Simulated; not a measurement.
# Mn2, revPBE: a self-consistent calculation at fixed positions

Program: an electronic-structure code (development build), plane waves with its own PAW datasets. The cell is a known structure type with other elements put in, at an estimated volume. It was generated, and needn't be a real material.

## Input

Lengths are in Å, energies in eV and positions fractional. Keys for the starting density, mixing and convergence are left out.

```yaml
crystal:
  lattice:
    - [2.69756539, 0.0, 0.0]
    - [0.0, 2.69756539, 0.0]
    - [0.0, 0.0, 3.81493356]
  atoms:
    - { symbol: Mn, position: [0.0, 0.0, 0.0], spin: 3.86, spin_axis: [0.0, 0.0, 1.0] }
    - { symbol: Mn, position: [0.5, 0.5, 0.5], spin: 3.86, spin_axis: [0.86603, 0.0, 0.5] }
kpoints:
  mp_grid: { grid: [7, 7, 5], shift: [0.5, 0.5, 0.0] }
magnetization:
  noncollinear: true
  spin_orbit: false
scf:
  occupations: { method: fermi_dirac, width: 0.0571 }
hamiltonian:
  pseudopotentials: { kind: paw }
  xc: revpbe
basis:
  ecutwfc: 420
```

## Result

The moments were held by a constraint that the input above leaves out: spin_locking {"lock_directions": true}.

- Free energy: -7803.5486 eV per cell, -3901.7743 eV per atom (its zero depends on the PAW datasets)
- Energy extrapolated to zero smearing: -7803.5288 eV per cell
- Valence electrons: 30
- k-points at the start of the run: 30
- Spin: spinor wavefunctions
- Total spin moment of the cell: about (2.4, 0.0, 4.1) μB

Electrons near each atom are the smooth valence density's integral over a sphere (radii in Å: Mn 1.40). The spheres may overlap, only waves up to 11 Å⁻¹ are summed, and the values aren't ionic charges. The spin moments are the program's own, under a smooth weight round each atom that overlaps its neighbours', so an atom can show some of a neighbour's spin and they needn't add up to the total.

| Atom | Electrons | Spin moment (x, y, z), μB |
|---|---|---|
| Mn 1 | 14.48 | 0.03, 0.00, 2.56 |
| Mn 2 | 14.48 | 2.20, 0.00, 1.31 |

Long-wave Fourier components of the smooth valence density, as its integral over the cell times exp(-iG·r), in electrons:

| h k l | d, Å | Re | Im |
|---|---|---|---|
| 0 1 1 | 2.203 | 16.3 | 0.00 |
| 0 1 -1 | 2.203 | 16.3 | 0.00 |
| 1 0 1 | 2.203 | 16.3 | 0.00 |
| 1 0 -1 | 2.203 | 16.3 | 0.00 |
| 0 0 2 | 1.907 | 14.2 | 0.00 |
| 1 1 0 | 1.907 | 14.2 | 0.00 |
| 1 -1 0 | 1.907 | 14.2 | 0.00 |
| 1 1 2 | 1.349 | 8.76 | 0.00 |
| 1 1 -2 | 1.349 | 8.76 | 0.00 |
| 1 -1 2 | 1.349 | 8.76 | 0.00 |
| 1 -1 -2 | 1.349 | 8.76 | 0.00 |
| 0 2 0 | 1.349 | 8.73 | 0.00 |
| 2 0 0 | 1.349 | 8.73 | 0.00 |
| 0 1 3 | 1.150 | 6.14 | 0.00 |
